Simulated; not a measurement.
# Sb2Ga3, PBE: a self-consistent calculation at fixed positions

Program: an electronic-structure code (development build), plane waves with its own PAW datasets. The cell is a known structure type with other elements put in, then strained and with its atoms displaced. It was generated, and needn't be a real material.

## Input

Lengths are in Å, energies in eV and positions fractional. Keys for the starting density, mixing and convergence are left out.

```yaml
crystal:
  lattice:
    - [1.917234, 3.328754, -0.000676]
    - [-1.883306, 3.309165, 0.033855]
    - [-0.093527, -2.167029, 8.940271]
  atoms:
    - { symbol: Sb, position: [0.391007, 0.407152, 0.192389] }
    - { symbol: Sb, position: [0.529489, 0.570288, 0.80466] }
    - { symbol: Ga, position: [0.743547, 0.751489, 0.328331] }
    - { symbol: Ga, position: [0.272154, 0.155714, 0.62166] }
    - { symbol: Ga, position: [0.95183, 0.002085, 0.97838] }
kpoints:
  mp_grid: { grid: [6, 6, 2], shift: [0.0, 0.5, 0.5] }
magnetization:
  spin_polarized: false
scf:
  occupations: { method: fermi_dirac }
  lower_state_search: "off"
hamiltonian:
  pseudopotentials: { kind: paw }
  xc: pbe
basis:
  ecutwfc: 420
```

## Result

- Free energy: -24316.1821 eV per cell, -4863.2364 eV per atom (its zero depends on the PAW datasets)
- Energy extrapolated to zero smearing: -24316.1493 eV per cell
- Valence electrons: 69
- k-points at the start of the run: 36
- Spin: not polarised

Electrons near each atom are the smooth valence density's integral over a sphere (radii in Å: Sb 1.40, Ga 1.40). The spheres may overlap, only waves up to 11 Å⁻¹ are summed, and the values aren't ionic charges.

| Atom | Electrons |
|---|---|
| Sb 1 | 13.36 |
| Sb 2 | 13.37 |
| Ga 3 | 12.22 |
| Ga 4 | 11.91 |
| Ga 5 | 12.11 |

Long-wave Fourier components of the smooth valence density, as its integral over the cell times exp(-iG·r), in electrons:

| h k l | d, Å | Re | Im |
|---|---|---|---|
| 0 0 1 | 8.950 | 7.11 | -0.58 |
| 0 0 2 | 4.475 | -12.6 | 0.81 |
| 1 1 -1 | 3.289 | 7.25 | -1.15 |
| 1 0 0 | 3.283 | -9.42 | -1.35 |
| 0 1 0 | 3.267 | -1.68 | 0.33 |
| 1 1 0 | 3.229 | 1.62 | 1.74 |
| 1 0 -1 | 3.224 | -2.85 | 4.78 |
| 0 1 -1 | 3.174 | -5.20 | -3.56 |
| 0 0 3 | 2.983 | 7.81 | 10.8 |
| 0 1 1 | 2.974 | 5.02 | 4.58 |
| 1 1 -2 | 2.963 | 1.07 | -5.53 |
| 1 0 1 | 2.958 | 11.3 | 2.28 |
| 1 1 1 | 2.836 | 35.6 | 14.1 |
| 1 0 -2 | 2.833 | 40.8 | -2.14 |

This state isn't known to be the ground state.
